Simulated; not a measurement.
# Hg6Si2O7, a composed functional: a self-consistent calculation at fixed positions

Program: an electronic-structure code (development build), plane waves with its own PAW datasets. The cell is a slab in vacuum. It was generated, and needn't be a real material.

## Input

Lengths are in Å, energies in eV and positions fractional. Keys for the starting density, mixing and convergence are left out.

```yaml
crystal:
  lattice:
    - [6.876126, 0.0, 0.0]
    - [2.729831, -6.565453, 0.0]
    - [0.0, 0.0, 21.74475961]
  atoms:
    - { symbol: Hg, position: [0.214923, 0.231963, 0.52238729] }
    - { symbol: Hg, position: [0.002359, 0.017404, 0.55417776] }
    - { symbol: Hg, position: [0.892195, 0.376604, 0.39224002] }
    - { symbol: Hg, position: [0.665928, 0.187309, 0.43146875] }
    - { symbol: Hg, position: [0.175192, 0.681659, 0.43007632] }
    - { symbol: Hg, position: [0.367634, 0.890959, 0.39089878] }
    - { symbol: Si, position: [0.727279, 0.759283, 0.50850647] }
    - { symbol: Si, position: [0.460569, 0.49908, 0.56440173] }
    - { symbol: O, position: [0.383332, 0.408051, 0.51080671] }
    - { symbol: O, position: [0.808086, 0.857038, 0.56654157] }
    - { symbol: O, position: [0.283164, 0.670181, 0.60910122] }
    - { symbol: O, position: [0.58243, 0.925267, 0.47198838] }
    - { symbol: O, position: [0.908011, 0.595564, 0.46980246] }
    - { symbol: O, position: [0.620193, 0.334897, 0.60841183] }
    - { symbol: O, position: [0.605335, 0.627561, 0.53765115] }
kpoints:
  mp_grid: { grid: [3, 3, 1], shift: [0.0, 0.5, 0.0] }
magnetization:
  spin_polarized: false
scf:
  occupations: { method: fermi_dirac }
  lower_state_search: "off"
hamiltonian:
  pseudopotentials: { kind: paw }
  xc: { exchange: b88, correlation: lyp }
efield:
  axis: 3
  dipole_correction: true
  amplitude: -0.138
basis:
  ecutwfc: 420
```

## Result

- Free energy: -88304.9740 eV per cell, -5886.9983 eV per atom (its zero depends on the PAW datasets)
- Energy extrapolated to zero smearing: -88304.8256 eV per cell
- Valence electrons: 170
- k-points at the start of the run: 5
- Spin: not polarised

Electrons near each atom are the smooth valence density's integral over a sphere (radii in Å: Hg 1.40, Si 1.40, O 0.95). The spheres may overlap, only waves up to 11 Å⁻¹ are summed, and the values aren't ionic charges.

| Atom | Electrons |
|---|---|
| Hg 1 | 18.64 |
| Hg 2 | 18.55 |
| Hg 3 | 18.53 |
| Hg 4 | 18.52 |
| Hg 5 | 18.55 |
| Hg 6 | 18.55 |
| Si 7 | 8.44 |
| Si 8 | 7.55 |
| O 9 | 5.90 |
| O 10 | 5.73 |
| O 11 | 5.55 |
| O 12 | 5.92 |
| O 13 | 5.80 |
| O 14 | 5.62 |
| O 15 | 5.93 |

Long-wave Fourier components of the smooth valence density, as its integral over the cell times exp(-iG·r), in electrons:

| h k l | d, Å | Re | Im |
|---|---|---|---|
| 0 0 1 | 21.745 | -150 | -20.6 |
| 0 0 2 | 10.872 | 100 | 31.0 |
| 0 0 3 | 7.248 | -39.2 | -26.6 |
| 0 1 0 | 6.566 | 7.06 | -6.81 |
| 1 0 0 | 6.349 | 7.20 | -8.48 |
| 0 1 1 | 6.285 | -6.43 | 8.07 |
| 0 1 -1 | 6.285 | -7.71 | 5.78 |
| 1 0 1 | 6.095 | -6.87 | 8.38 |
| 1 0 -1 | 6.095 | -7.45 | 7.28 |
| 1 1 0 | 5.814 | 17.8 | -6.39 |
| 0 1 2 | 5.620 | 5.09 | -10.8 |
| 0 1 -2 | 5.620 | 8.50 | -3.71 |
| 1 1 1 | 5.617 | -25.2 | 7.11 |
| 1 1 -1 | 5.617 | -1.41 | -2.94 |

This state isn't known to be the ground state.
